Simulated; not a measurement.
# InNSc3, a composed functional: a self-consistent calculation at fixed positions

Program: an electronic-structure code (development build), plane waves with its own PAW datasets. The cell is strained, with displaced atoms. It was generated, and needn't be a real material.

## Input

Lengths are in Å, energies in eV and positions fractional. Keys for the starting density, mixing and convergence are left out.

```yaml
crystal:
  lattice:
    - [4.449052, 0.09302, 0.030156]
    - [0.09302, 4.447924, -0.008326]
    - [0.030156, -0.008326, 4.453534]
  atoms:
    - { symbol: In, position: [0.008561, 0.98333, 0.991618] }
    - { symbol: "N", position: [0.485349, 0.493503, 0.489465] }
    - { symbol: Sc, position: [0.507224, 0.480278, 0.007228] }
    - { symbol: Sc, position: [0.006156, 0.509252, 0.531367] }
    - { symbol: Sc, position: [0.501383, 0.012074, 0.491932] }
kpoints:
  mp_grid: { grid: [4, 4, 4], shift: [0.0, 0.5, 0.0] }
magnetization:
  spin_polarized: false
scf:
  occupations: { method: methfessel_paxton, width: 0.0921 }
  lower_state_search: "off"
hamiltonian:
  pseudopotentials: { kind: paw }
  xc:
    exchange: { pbe: { weight: 1.0, kappa: 0.804, mu: 0.2339 } }
    correlation: pbe
basis:
  ecutwfc: 420
```

## Result

- Free energy: -12419.0043 eV per cell, -2483.8009 eV per atom (its zero depends on the PAW datasets)
- Energy extrapolated to zero smearing: -12419.0040 eV per cell
- Valence electrons: 51
- k-points at the start of the run: 32
- Spin: not polarised

Electrons near each atom are the smooth valence density's integral over a sphere (radii in Å: In 1.40, N 1.02, Sc 1.40). The spheres may overlap, only waves up to 11 Å⁻¹ are summed, and the values aren't ionic charges.

| Atom | Electrons |
|---|---|
| In 1 | 11.68 |
| N 2 | 4.93 |
| Sc 3 | 9.74 |
| Sc 4 | 9.74 |
| Sc 5 | 9.74 |

Long-wave Fourier components of the smooth valence density, as its integral over the cell times exp(-iG·r), in electrons:

| h k l | d, Å | Re | Im |
|---|---|---|---|
| 0 0 1 | 4.453 | -2.38 | 1.08 |
| 1 0 0 | 4.446 | -2.53 | -0.81 |
| 0 1 0 | 4.445 | -2.53 | -0.30 |
| 1 1 0 | 3.211 | 5.01 | 2.65 |
| 1 0 1 | 3.168 | 5.12 | 3.00 |
| 0 1 -1 | 3.153 | 5.01 | 0.95 |
| 0 1 1 | 3.139 | 4.60 | -0.36 |
| 1 0 -1 | 3.125 | 4.92 | -2.16 |
| 1 -1 0 | 3.080 | 4.64 | -2.69 |
| 1 1 1 | 2.613 | 20.0 | -1.57 |
| 1 1 -1 | 2.596 | 20.0 | 0.27 |
| 1 -1 1 | 2.548 | 19.4 | -2.51 |
| 1 -1 -1 | 2.518 | 19.1 | -0.69 |
| 0 0 2 | 2.227 | 21.6 | -0.83 |

This state isn't known to be the ground state.
